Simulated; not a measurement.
# Os2Si2Sm, PBE: a self-consistent calculation at fixed positions

Program: an electronic-structure code (development build), plane waves with its own PAW datasets. The cell matches entry 1538223 of the Crystallography Open Database, at 0.982 times its volume per atom.

## Input

Lengths are in Å, energies in eV and positions fractional. Keys for the starting density, mixing and convergence are left out.

```yaml
crystal:
  lattice:
    - [-2.06220299, 2.06220299, 4.87701812]
    - [2.06220299, -2.06220299, 4.87701812]
    - [2.06220299, 2.06220299, -4.87701812]
  atoms:
    - { symbol: Os, position: [0.75, 0.25, 0.5] }
    - { symbol: Os, position: [0.25, 0.75, 0.5] }
    - { symbol: Si, position: [0.375, 0.375, 0.0] }
    - { symbol: Si, position: [0.625, 0.625, 0.0] }
    - { symbol: Sm, position: [0.0, 0.0, 0.0] }
kpoints:
  mp_grid: { grid: [5, 5, 6], shift: [0.5, 0.5, 0.5] }
magnetization:
  spin_polarized: true
scf:
  occupations: { method: fermi_dirac, width: 0.019 }
hamiltonian:
  pseudopotentials: { kind: paw }
  xc: pbe
basis:
  ecutwfc: 420
```

## Result

- Free energy: -32288.1148 eV per cell, -6457.6230 eV per atom (its zero depends on the PAW datasets)
- Energy extrapolated to zero smearing: -32288.1106 eV per cell
- Valence electrons: 56
- k-points at the start of the run: 45
- Spin: collinear
- Total spin moment of the cell: about 5.7 μB

Electrons near each atom are the smooth valence density's integral over a sphere (radii in Å: Os 1.40, Si 1.40, Sm 1.40). The spheres may overlap, only waves up to 11 Å⁻¹ are summed, and the values aren't ionic charges. The spin moments are the program's own, from other spheres that don't overlap.

| Atom | Electrons | Spin moment, μB |
|---|---|---|
| Os 1 | 15.15 | -0.03 |
| Os 2 | 15.15 | -0.03 |
| Si 3 | 4.15 | 0.00 |
| Si 4 | 4.15 | 0.00 |
| Sm 5 | 13.80 | 5.46 |

Long-wave Fourier components of the smooth valence density, as its integral over the cell times exp(-iG·r), in electrons:

| h k l | d, Å | Re | Im |
|---|---|---|---|
| 1 1 -1 | 4.877 | -13.4 | 0.00 |
| 0 1 0 | 3.799 | 8.03 | 0.00 |
| 0 1 -1 | 3.799 | 8.03 | 0.00 |
| 1 0 0 | 3.799 | 8.03 | 0.00 |
| 1 0 -1 | 3.799 | 8.03 | 0.00 |
| 0 0 1 | 2.916 | -7.20 | 0.00 |
| 1 -1 0 | 2.916 | -7.20 | 0.00 |
| 1 2 -2 | 2.553 | 8.21 | 0.00 |
| 1 2 -1 | 2.553 | 8.21 | 0.00 |
| 2 1 -2 | 2.553 | 8.21 | 0.00 |
| 2 1 -1 | 2.553 | 8.21 | 0.00 |
| 0 2 -1 | 2.503 | 21.7 | 0.00 |
| 1 1 0 | 2.503 | 21.7 | 0.00 |
| 1 1 -2 | 2.503 | 21.7 | 0.00 |

This state isn't known to be the ground state. An open f shell has many self-consistent states, and a run often ends in a higher one.
